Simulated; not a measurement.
# Se2ErCs, PBE: a self-consistent calculation at fixed positions

Program: an electronic-structure code (development build), plane waves with its own PAW datasets. The cell is a known structure type with other elements put in, then strained and with its atoms displaced. It was generated, and needn't be a real material.

## Input

Lengths are in Å, energies in eV and positions fractional. Keys for the starting density, mixing and convergence are left out.

```yaml
crystal:
  lattice:
    - [2.172898, 3.61174, -0.039623]
    - [-2.216738, 3.637051, -0.074478]
    - [-2.139481, 1.102384, 7.827979]
  atoms:
    - { symbol: Se, position: [0.223784, 0.550882, 0.719483] }
    - { symbol: Se, position: [0.785274, 0.470941, 0.312042] }
    - { symbol: Er, position: [0.488047, 0.010955, 0.505819] }
    - { symbol: Cs, position: [0.968794, 0.02398, 0.000518] }
kpoints:
  mp_grid: { grid: [5, 5, 3], shift: [0.5, 0.0, 0.5] }
magnetization:
  spin_polarized: false
scf:
  occupations: { method: fermi_dirac }
  lower_state_search: "off"
hamiltonian:
  pseudopotentials: { kind: paw }
  xc: pbe
basis:
  ecutwfc: 420
```

## Result

- Free energy: -28700.8959 eV per cell, -7175.2240 eV per atom (its zero depends on the PAW datasets)
- Energy extrapolated to zero smearing: -28700.5955 eV per cell
- Valence electrons: 63
- k-points at the start of the run: 38
- Spin: not polarised

Electrons near each atom are the smooth valence density's integral over a sphere (radii in Å: Se 1.40, Er 1.40, Cs 1.40). The spheres may overlap, only waves up to 11 Å⁻¹ are summed, and the values aren't ionic charges.

| Atom | Electrons |
|---|---|
| Se 1 | 15.05 |
| Se 2 | 15.07 |
| Er 3 | 19.86 |
| Cs 4 | 6.73 |

Long-wave Fourier components of the smooth valence density, as the integral over the cell of the density times exp(-iG·r), in electrons:

| h k l | d, Å | Re | Im |
|---|---|---|---|
| 0 0 1 | 7.861 | -21.5 | 1.58 |
| 0 0 2 | 3.930 | 0.43 | 2.92 |
| 0 1 1 | 3.709 | -11.0 | 0.89 |
| 1 0 0 | 3.688 | -7.27 | -0.53 |
| 0 1 0 | 3.625 | -3.46 | -0.11 |
| 1 1 0 | 3.598 | -10.5 | -0.06 |
| 1 0 -1 | 3.563 | -4.21 | 0.89 |
| 1 1 1 | 3.434 | -3.15 | 4.19 |
| 1 0 1 | 3.152 | 38.0 | -1.35 |
| 0 1 2 | 3.136 | 38.6 | -8.25 |
| 1 1 -1 | 3.130 | 39.3 | 0.85 |
| 0 1 -1 | 2.990 | -0.28 | 0.38 |
| 1 0 -2 | 2.932 | -3.31 | -0.16 |
| 1 1 2 | 2.832 | -1.28 | -2.04 |

This state isn't known to be the ground state. Spin polarisation was switched off, and a magnetic state may lie much lower.
